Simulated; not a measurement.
# MoNi4, a composed functional: a self-consistent calculation at fixed positions

Program: an electronic-structure code (development build), plane waves with its own PAW datasets. The cell matches entry 1523776 of the Crystallography Open Database, at 1.024 times its volume per atom.

## Input

Lengths are in Å, energies in eV and positions fractional. Keys for the starting density, mixing and convergence are left out.

```yaml
crystal:
  lattice:
    - [0.0, 0.0, 3.592843]
    - [2.883146, -2.883146, 1.796422]
    - [2.883146, 2.883146, -1.796422]
  atoms:
    - { symbol: Mo, position: [0.0, 0.0, 0.0] }
    - { symbol: Ni, position: [0.4, 0.8, 0.6] }
    - { symbol: Ni, position: [0.2, 0.4, 0.8] }
    - { symbol: Ni, position: [0.6, 0.2, 0.4] }
    - { symbol: Ni, position: [0.8, 0.6, 0.2] }
kpoints:
  mp_grid: { grid: [4, 3, 3], shift: [0, 0, 0] }
magnetization:
  spin_polarized: false
scf:
  occupations: { method: fermi_dirac }
hamiltonian:
  pseudopotentials: { kind: paw }
  xc:
    exchange: hjs_pbesol
    correlation: pbesol
    exx: { coeff: 0.22, omega: 0.171 }
basis:
  ecutwfc: 420
```

## Result

The hybrid ran on the mesh above. Its free energy and density were then corrected to a 6×5×5 mesh, by adding the change that a PBEsol run showed between the two meshes.

- Free energy: -28160.7928 eV per cell, -5632.1586 eV per atom (its zero depends on the PAW datasets)
- Valence electrons: 86
- k-points at the start of the run: 19
- Spin: not polarised

Electrons near each atom are the smooth valence density's integral over a sphere (radii in Å: Mo 1.40, Ni 1.38). The spheres may overlap, only waves up to 11 Å⁻¹ are summed, and the values aren't ionic charges.

| Atom | Electrons |
|---|---|
| Mo 1 | 12.73 |
| Ni 2 | 18.00 |
| Ni 3 | 18.00 |
| Ni 4 | 18.00 |
| Ni 5 | 18.00 |

Long-wave Fourier components of the smooth valence density, as its integral over the cell times exp(-iG·r), in electrons:

| h k l | d, Å | Re | Im |
|---|---|---|---|
| 0 0 1 | 4.077 | -5.48 | 0.00 |
| 0 1 0 | 4.077 | -5.48 | 0.00 |
| 1 0 0 | 3.049 | -6.05 | 0.00 |
| 1 0 -1 | 3.049 | -6.05 | 0.00 |
| 1 1 0 | 3.049 | -6.05 | 0.00 |
| 1 1 -1 | 3.049 | -6.05 | 0.00 |
| 0 1 1 | 2.883 | -6.16 | 0.00 |
| 0 1 -1 | 2.883 | -6.16 | 0.00 |
| 1 2 0 | 2.095 | 48.1 | 0.00 |
| 1 0 1 | 2.095 | 48.1 | 0.00 |
| 1 0 -2 | 2.095 | -6.23 | 0.00 |
| 1 1 1 | 2.095 | -6.23 | 0.00 |
| 1 1 -2 | 2.095 | 48.1 | 0.00 |
| 1 2 -1 | 2.095 | -6.23 | 0.00 |

This state isn't known to be the ground state.
